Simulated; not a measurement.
# Cu2La2Se2O2, PBE +U: a self-consistent calculation at fixed positions

Program: an electronic-structure code (development build), plane waves with its own PAW datasets. The cell is strained, with displaced atoms. It was generated, and needn't be a real material.

## Input

Lengths are in Å, energies in eV and positions fractional. Keys for the starting density, mixing and convergence are left out.

```yaml
crystal:
  lattice:
    - [4.251315, -0.014865, -0.206291]
    - [-0.014865, 4.203225, -0.048724]
    - [-0.446223, -0.105394, 8.551252]
  atoms:
    - { symbol: Cu, position: [0.227021, 0.789064, 0.500074] }
    - { symbol: Cu, position: [0.758626, 0.239369, 0.499368] }
    - { symbol: La, position: [0.233426, 0.255528, 0.147136] }
    - { symbol: La, position: [0.758704, 0.727269, 0.853516] }
    - { symbol: Se, position: [0.241195, 0.263808, 0.673852] }
    - { symbol: Se, position: [0.745152, 0.751609, 0.32498] }
    - { symbol: O, position: [0.247079, 0.758727, 0.010383] }
    - { symbol: O, position: [0.732258, 0.26768, 0.000755] }
kpoints:
  mp_grid: { grid: [4, 4, 2], shift: [0.0, 0.0, 0.5] }
magnetization:
  spin_polarized: false
scf:
  occupations: { method: fermi_dirac, width: 0.0321 }
hamiltonian:
  pseudopotentials: { kind: paw }
  xc: pbe
  hubbard:
    projectors: all-electron-ortho-atomic
    sites: [{ species: Cu, l: d, u_eff: 5.81 }]
basis:
  ecutwfc: 420
```

## Result

- Free energy: -37833.2037 eV per cell, -4729.1505 eV per atom (its zero depends on the PAW datasets)
- Energy extrapolated to zero smearing: -37833.2037 eV per cell
- Valence electrons: 104
- k-points at the start of the run: 16
- Spin: not polarised

Electrons near each atom are the smooth valence density's integral over a sphere (radii in Å: Cu 1.40, La 1.40, Se 1.40, O 0.95). The spheres may overlap, only waves up to 11 Å⁻¹ are summed, and the values aren't ionic charges.

| Atom | Electrons |
|---|---|
| Cu 1 | 18.50 |
| Cu 2 | 18.50 |
| La 3 | 8.20 |
| La 4 | 8.20 |
| Se 5 | 15.13 |
| Se 6 | 15.13 |
| O 7 | 5.66 |
| O 8 | 5.66 |

Eigenvalues of the Hubbard occupation matrices (for one spin):

- Cu 1 3d: 0.98 0.99 0.99 0.99 0.99
- Cu 2 3d: 0.98 0.99 0.99 0.99 0.99

Long-wave Fourier components of the smooth valence density, as its integral over the cell times exp(-iG·r), in electrons:

| h k l | d, Å | Re | Im |
|---|---|---|---|
| 0 0 1 | 8.518 | -27.3 | -0.56 |
| 0 0 2 | 4.259 | 25.1 | -0.74 |
| 1 0 0 | 4.235 | 4.07 | 0.15 |
| 0 1 0 | 4.202 | 2.68 | -0.45 |
| 1 0 -1 | 3.954 | -16.3 | -0.79 |
| 0 1 -1 | 3.806 | -18.9 | 2.07 |
| 0 1 1 | 3.732 | 8.13 | -1.06 |
| 1 0 1 | 3.648 | 9.79 | 0.65 |
| 1 0 -2 | 3.166 | 29.7 | 1.05 |
| 0 1 -2 | 3.029 | 29.9 | -0.95 |
| 1 -1 0 | 2.996 | -7.44 | -3.39 |
| 1 1 0 | 2.970 | 8.57 | -1.95 |
| 0 1 2 | 2.955 | -19.4 | -0.10 |
| 1 1 -1 | 2.884 | -14.2 | 1.00 |

This state isn't known to be the ground state.
